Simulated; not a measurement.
# Bi2O2Br2, a composed functional: a self-consistent calculation at fixed positions

Program: an electronic-structure code (development build), plane waves with its own PAW datasets. The cell is strained, with displaced atoms. It was generated, and needn't be a real material.

## Input

Lengths are in Å, energies in eV and positions fractional. Keys for the starting density, mixing and convergence are left out.

```yaml
crystal:
  lattice:
    - [3.877157, -0.030617, -0.011692]
    - [-0.030617, 3.920869, -0.015131]
    - [-0.024189, -0.031304, 7.93518]
  atoms:
    - { symbol: Bi, position: [0.999085, 0.483692, 0.165919] }
    - { symbol: Bi, position: [0.46474, 0.955124, 0.842008] }
    - { symbol: O, position: [0.972738, 0.997084, 0.009098] }
    - { symbol: O, position: [0.448492, 0.53467, 0.974791] }
    - { symbol: Br, position: [0.941238, 0.491123, 0.664722] }
    - { symbol: Br, position: [0.493046, 0.99057, 0.371827] }
kpoints:
  mp_grid: { grid: [3, 3, 2], shift: [0, 0, 0] }
magnetization:
  spin_polarized: false
scf:
  occupations: { method: fermi_dirac }
hamiltonian:
  pseudopotentials: { kind: paw }
  xc:
    exchange: pbe
    correlation: pbe
    exx: { coeff: 0.344, omega: 0.313 }
basis:
  ecutwfc: 420
```

## Result

The hybrid ran on the mesh above. Its free energy and density were then corrected to a 5×5×3 mesh, by adding the change that a PBE run showed between the two meshes.

- Free energy: -31509.4534 eV per cell, -5251.5756 eV per atom (its zero depends on the PAW datasets)
- Valence electrons: 56
- k-points at the start of the run: 10
- Spin: not polarised

Electrons near each atom are the smooth valence density's integral over a sphere (radii in Å: Bi 1.40, O 0.95, Br 1.40). The spheres may overlap, only waves up to 11 Å⁻¹ are summed, and the values aren't ionic charges.

| Atom | Electrons |
|---|---|
| Bi 1 | 12.50 |
| Bi 2 | 12.79 |
| O 3 | 5.70 |
| O 4 | 5.78 |
| Br 5 | 6.16 |
| Br 6 | 6.09 |

Long-wave Fourier components of the smooth valence density, as its integral over the cell times exp(-iG·r), in electrons:

| h k l | d, Å | Re | Im |
|---|---|---|---|
| 0 0 1 | 7.935 | 18.0 | 1.16 |
| 0 0 2 | 3.967 | -1.11 | 2.00 |
| 0 1 0 | 3.920 | -0.19 | 2.93 |
| 1 0 0 | 3.877 | 0.14 | -1.51 |
| 0 1 -1 | 3.526 | 2.39 | -6.13 |
| 0 1 1 | 3.504 | -2.92 | 10.1 |
| 1 0 -1 | 3.492 | -0.02 | 8.22 |
| 1 0 1 | 3.475 | 1.49 | -12.8 |
| 0 1 -2 | 2.800 | 5.00 | -14.9 |
| 1 0 -2 | 2.781 | -4.24 | 18.5 |
| 1 -1 0 | 2.779 | -11.2 | 3.23 |
| 0 1 2 | 2.778 | -0.92 | 15.9 |
| 1 0 2 | 2.764 | 1.56 | -19.2 |
| 1 1 0 | 2.735 | -9.34 | -4.12 |

This state isn't known to be the ground state.
